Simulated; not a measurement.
# Sb6O9, r2SCAN: a self-consistent calculation at fixed positions

Program: an electronic-structure code (development build), plane waves with its own PAW datasets. The cell is a known structure type with other elements put in, then strained and with its atoms displaced. It was generated, and needn't be a real material.

## Input

Lengths are in Å, energies in eV and positions fractional. Keys for the starting density, mixing and convergence are left out.

```yaml
crystal:
  lattice:
    - [0.046637, 3.523305, 0.042509]
    - [7.057752, -1.669131, -0.069114]
    - [1.601618, -0.083007, -8.586464]
  atoms:
    - { symbol: Sb, position: [0.607051, 0.277009, 0.524596] }
    - { symbol: Sb, position: [0.40928, 0.721042, 0.481225] }
    - { symbol: Sb, position: [0.695951, 0.372472, 0.860786] }
    - { symbol: Sb, position: [0.300965, 0.586818, 0.144245] }
    - { symbol: Sb, position: [0.966246, 0.939462, 0.816777] }
    - { symbol: Sb, position: [0.018603, 0.042353, 0.167526] }
    - { symbol: O, position: [0.095484, 0.255036, 0.714956] }
    - { symbol: O, position: [0.873277, 0.735112, 0.283912] }
    - { symbol: O, position: [0.872397, 0.663977, 0.977031] }
    - { symbol: O, position: [0.192079, 0.34207, 0.046203] }
    - { symbol: O, position: [0.765149, 0.568648, 0.608957] }
    - { symbol: O, position: [0.230654, 0.424762, 0.361132] }
    - { symbol: O, position: [0.532073, 0.955, 0.681782] }
    - { symbol: O, position: [0.572449, 0.075974, 0.354435] }
    - { symbol: O, position: [0.475524, 0.009618, 0.996309] }
kpoints:
  mp_grid: { grid: [5, 3, 2], shift: [0.0, 0.5, 0.5] }
magnetization:
  spin_polarized: false
scf:
  occupations: { method: fermi_dirac }
  lower_state_search: "off"
hamiltonian:
  pseudopotentials: { kind: paw }
  xc: r2scan
basis:
  ecutwfc: 500
```

## Result

- Free energy: -44100.6892 eV per cell, -2940.0459 eV per atom (its zero depends on the PAW datasets)
- Energy extrapolated to zero smearing: -44100.6730 eV per cell
- Valence electrons: 144
- k-points at the start of the run: 15
- Spin: not polarised

Electrons near each atom are the smooth valence density's integral over a sphere (radii in Å: Sb 1.40, O 0.95). The spheres may overlap, only waves up to 11 Å⁻¹ are summed, and the values aren't ionic charges.

| Atom | Electrons |
|---|---|
| Sb 1 | 12.88 |
| Sb 2 | 12.89 |
| Sb 3 | 12.80 |
| Sb 4 | 13.17 |
| Sb 5 | 13.24 |
| Sb 6 | 12.91 |
| O 7 | 5.68 |
| O 8 | 5.65 |
| O 9 | 5.68 |
| O 10 | 5.74 |
| O 11 | 5.71 |
| O 12 | 5.71 |
| O 13 | 5.75 |
| O 14 | 5.58 |
| O 15 | 5.61 |

Long-wave Fourier components of the smooth valence density, as its integral over the cell times exp(-iG·r), in electrons:

| h k l | d, Å | Re | Im |
|---|---|---|---|
| 0 0 1 | 8.573 | 2.89 | -0.03 |
| 0 1 0 | 6.950 | -0.76 | -2.65 |
| 0 1 1 | 5.985 | 15.1 | 3.56 |
| 0 1 -1 | 4.957 | -5.21 | -4.76 |
| 0 0 2 | 4.287 | 4.13 | -1.93 |
| 0 1 2 | 4.005 | -13.8 | 1.72 |
| 0 2 0 | 3.475 | 5.15 | 0.43 |
| 0 2 1 | 3.458 | -2.46 | -0.68 |
| 1 0 0 | 3.439 | -3.34 | 3.67 |
| 1 -1 0 | 3.389 | 3.42 | 1.69 |
| 0 1 -2 | 3.373 | -15.8 | -1.85 |
| 1 -1 -1 | 3.230 | -4.14 | 0.60 |
| 1 0 1 | 3.218 | 2.35 | -4.81 |
| 1 0 -1 | 3.166 | 40.7 | -3.73 |

This state isn't known to be the ground state.
